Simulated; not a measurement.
# Pb3Tb, PBE: a self-consistent calculation at fixed positions

Program: an electronic-structure code (development build), plane waves with its own PAW datasets. The cell is a crystal's, with a point defect. It was generated, and needn't be a real material.

## Input

Lengths are in Å, energies in eV and positions fractional. Keys for the starting density, mixing and convergence are left out.

```yaml
crystal:
  lattice:
    - [4.915954, 0.037939, -0.020812]
    - [0.037939, 4.814936, 0.004858]
    - [-0.020812, 0.004858, 4.854251]
  atoms:
    - { symbol: Pb, position: [0.000148, 0.978101, 0.989759] }
    - { symbol: Pb, position: [0.021107, 0.481175, 0.50437] }
    - { symbol: Tb, position: [0.50212, 0.002301, 0.510891] }
    - { symbol: Pb, position: [0.497073, 0.479279, 0.01567] }
kpoints:
  mp_grid: { grid: [4, 4, 4], shift: [0.5, 0.5, 0.0] }
magnetization:
  spin_polarized: false
scf:
  occupations: { method: fermi_dirac }
  lower_state_search: "off"
hamiltonian:
  pseudopotentials: { kind: paw }
  xc: pbe
basis:
  ecutwfc: 420
```

## Result

- Free energy: -45659.5097 eV per cell, -11414.8774 eV per atom (its zero depends on the PAW datasets)
- Energy extrapolated to zero smearing: -45659.0833 eV per cell
- Valence electrons: 61
- k-points at the start of the run: 32
- Spin: not polarised

Electrons near each atom are the smooth valence density's integral over a sphere (radii in Å: Pb 1.40, Tb 1.40). The spheres may overlap, only waves up to 11 Å⁻¹ are summed, and the values aren't ionic charges.

| Atom | Electrons |
|---|---|
| Pb 1 | 12.05 |
| Pb 2 | 12.05 |
| Tb 3 | 16.85 |
| Pb 4 | 12.05 |

Long-wave Fourier components of the smooth valence density, as its integral over the cell times exp(-iG·r), in electrons:

| h k l | d, Å | Re | Im |
|---|---|---|---|
| 1 0 0 | 4.915 | -4.63 | -1.43 |
| 0 0 1 | 4.854 | -4.57 | 0.97 |
| 0 1 0 | 4.814 | 4.58 | -1.41 |
| 1 0 -1 | 3.469 | 4.30 | 0.06 |
| 1 1 0 | 3.467 | -4.41 | 2.92 |
| 1 0 1 | 3.439 | 4.29 | 1.54 |
| 0 1 1 | 3.422 | -4.37 | 3.27 |
| 0 1 -1 | 3.415 | -4.08 | -0.74 |
| 1 -1 0 | 3.413 | -4.08 | -0.05 |
| 1 1 -1 | 2.827 | 31.9 | 2.76 |
| 1 1 1 | 2.815 | 31.7 | 0.38 |
| 1 -1 -1 | 2.802 | 31.5 | -2.24 |
| 1 -1 1 | 2.782 | 31.1 | -4.56 |
| 2 0 0 | 2.458 | 27.2 | -1.58 |

This state isn't known to be the ground state.
